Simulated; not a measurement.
# Se2TlNi2, r2SCAN with spin-orbit coupling: a self-consistent calculation at fixed positions

Program: an electronic-structure code (development build), plane waves with its own PAW datasets. The cell is strained, with displaced atoms. It was generated, and needn't be a real material.

## Input

Lengths are in Å, energies in eV and positions fractional. Keys for the starting density, mixing and convergence are left out.

```yaml
crystal:
  lattice:
    - [-0.084889, 3.771525, -0.012477]
    - [3.982132, -0.084889, -0.088567]
    - [2.101393, 1.864841, -7.140289]
  atoms:
    - { symbol: Se, position: [0.371592, 0.359844, 0.249775] }
    - { symbol: Se, position: [0.5814, 0.591696, 0.730854] }
    - { symbol: Tl, position: [0.067154, 0.903992, 0.015874] }
    - { symbol: Ni, position: [0.730973, 0.226762, 0.538285], spin: 2, spin_axis: [-0.63029, 0.77526, -0.04118] }
    - { symbol: Ni, position: [0.239678, 0.722922, 0.518339], spin: 2, spin_axis: [-0.63029, 0.77526, -0.04118] }
kpoints:
  mp_grid: { grid: [5, 5, 3], shift: [0.0, 0.0, 0.0] }
magnetization:
  noncollinear: true
  spin_orbit: true
scf:
  occupations: { method: gaussian, width: 0.0101 }
hamiltonian:
  pseudopotentials: { kind: paw_fr }
  xc: r2scan
basis:
  ecutwfc: 500
```

## Result

- Free energy: -34063.1607 eV per cell, -6812.6321 eV per atom (its zero depends on the PAW datasets)
- Energy extrapolated to zero smearing: -34063.1606 eV per cell
- Valence electrons: 81
- k-points at the start of the run: 75
- Spin: spinor wavefunctions
- Total spin moment of the cell: about (-1.7, 2.1, -0.1) μB

Electrons near each atom are the smooth valence density's integral over a sphere (radii in Å: Se 1.40, Tl 1.40, Ni 1.38). The spheres may overlap, only waves up to 11 Å⁻¹ are summed, and the values aren't ionic charges. The spin moments are the program's own, under a smooth weight round each atom that overlaps its neighbours', so an atom can show some of a neighbour's spin and they needn't add up to the total.

| Atom | Electrons | Spin moment (x, y, z), μB |
|---|---|---|
| Se 1 | 14.95 | -0.12, 0.15, -0.01 |
| Se 2 | 15.21 | -0.12, 0.14, -0.01 |
| Tl 3 | 11.22 | -0.02, 0.02, 0.00 |
| Ni 4 | 17.35 | -0.67, 0.82, -0.04 |
| Ni 5 | 17.40 | -0.67, 0.83, -0.05 |

Long-wave Fourier components of the smooth valence density, as the integral over the cell of the density times exp(-iG·r), in electrons:

| h k l | d, Å | Re | Im |
|---|---|---|---|
| 0 0 1 | 7.085 | -23.8 | 4.74 |
| 0 1 1 | 3.873 | -5.33 | 0.85 |
| 0 1 0 | 3.785 | -11.6 | 1.92 |
| 1 0 1 | 3.649 | -7.26 | -6.83 |
| 1 0 0 | 3.635 | -12.2 | -6.27 |
| 0 0 2 | 3.542 | 11.3 | -14.6 |
| 0 1 2 | 3.110 | 20.5 | 8.51 |
| 0 1 -1 | 2.978 | 19.3 | 5.36 |
| 1 0 2 | 2.957 | 25.9 | 0.29 |
| 1 0 -1 | 2.935 | 22.8 | -0.27 |
| 1 -1 0 | 2.797 | -2.07 | -3.78 |
| 1 1 1 | 2.677 | -1.17 | 5.58 |
| 1 -1 -1 | 2.625 | 28.8 | -1.95 |
| 1 -1 1 | 2.580 | 24.3 | -11.4 |

This state isn't known to be the ground state.
